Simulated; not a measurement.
# S4Tl3Nb, r2SCAN: a self-consistent calculation at fixed positions

Program: an electronic-structure code (development build), plane waves with its own PAW datasets. The cell is a known structure type with other elements put in, at an estimated volume. It was generated, and needn't be a real material.

## Input

Lengths are in Å, energies in eV and positions fractional. Keys for the starting density, mixing and convergence are left out.

```yaml
crystal:
  lattice:
    - [-3.825168, 3.825168, 3.825168]
    - [3.825168, -3.825168, 3.825168]
    - [3.825168, 3.825168, -3.825168]
  atoms:
    - { symbol: S, position: [0.36, 0.36, 0.36] }
    - { symbol: S, position: [0.64, 0.0, 0.0] }
    - { symbol: S, position: [0.0, 0.0, 0.64] }
    - { symbol: S, position: [0.0, 0.64, 0.0] }
    - { symbol: Tl, position: [0.0, 0.5, 0.5] }
    - { symbol: Tl, position: [0.5, 0.0, 0.5] }
    - { symbol: Tl, position: [0.5, 0.5, 0.0] }
    - { symbol: Nb, position: [0.0, 0.0, 0.0] }
kpoints:
  mp_grid: { grid: [4, 4, 4], shift: [0.0, 0.0, 0.0] }
magnetization:
  spin_polarized: false
scf:
  occupations: { method: fermi_dirac, width: 0.0253 }
  lower_state_search: "off"
hamiltonian:
  pseudopotentials: { kind: paw }
  xc: r2scan
basis:
  ecutwfc: 500
```

## Result

- Free energy: -42568.6226 eV per cell, -5321.0778 eV per atom (its zero depends on the PAW datasets)
- Energy extrapolated to zero smearing: -42568.6226 eV per cell
- Valence electrons: 76
- k-points at the start of the run: 8
- Spin: not polarised

Electrons near each atom are the smooth valence density's integral over a sphere (radii in Å: S 1.32, Tl 1.40, Nb 1.40). The spheres may overlap, only waves up to 11 Å⁻¹ are summed, and the values aren't ionic charges.

| Atom | Electrons |
|---|---|
| S 1 | 5.27 |
| S 2 | 5.27 |
| S 3 | 5.27 |
| S 4 | 5.27 |
| Tl 5 | 11.16 |
| Tl 6 | 11.16 |
| Tl 7 | 11.16 |
| Nb 8 | 11.28 |

Long-wave Fourier components of the smooth valence density, as its integral over the cell times exp(-iG·r), in electrons:

| h k l | d, Å | Re | Im |
|---|---|---|---|
| 0 0 1 | 5.410 | 3.28 | 0.00 |
| 0 1 0 | 5.410 | 3.28 | 0.00 |
| 0 1 -1 | 5.410 | 3.28 | 0.00 |
| 1 0 0 | 5.410 | 3.28 | 0.00 |
| 1 0 -1 | 5.410 | 3.28 | 0.00 |
| 1 -1 0 | 5.410 | 3.28 | 0.00 |
| 1 1 -1 | 3.825 | 24.7 | 0.00 |
| 1 -1 1 | 3.825 | 24.7 | 0.00 |
| 1 -1 -1 | 3.825 | 24.7 | 0.00 |
| 0 1 1 | 3.123 | -1.64 | 7.18 |
| 0 1 -2 | 3.123 | -1.64 | 7.18 |
| 0 2 -1 | 3.123 | -1.64 | -7.18 |
| 1 0 1 | 3.123 | -1.64 | 7.18 |
| 1 0 -2 | 3.123 | -1.64 | 7.18 |

This state isn't known to be the ground state.
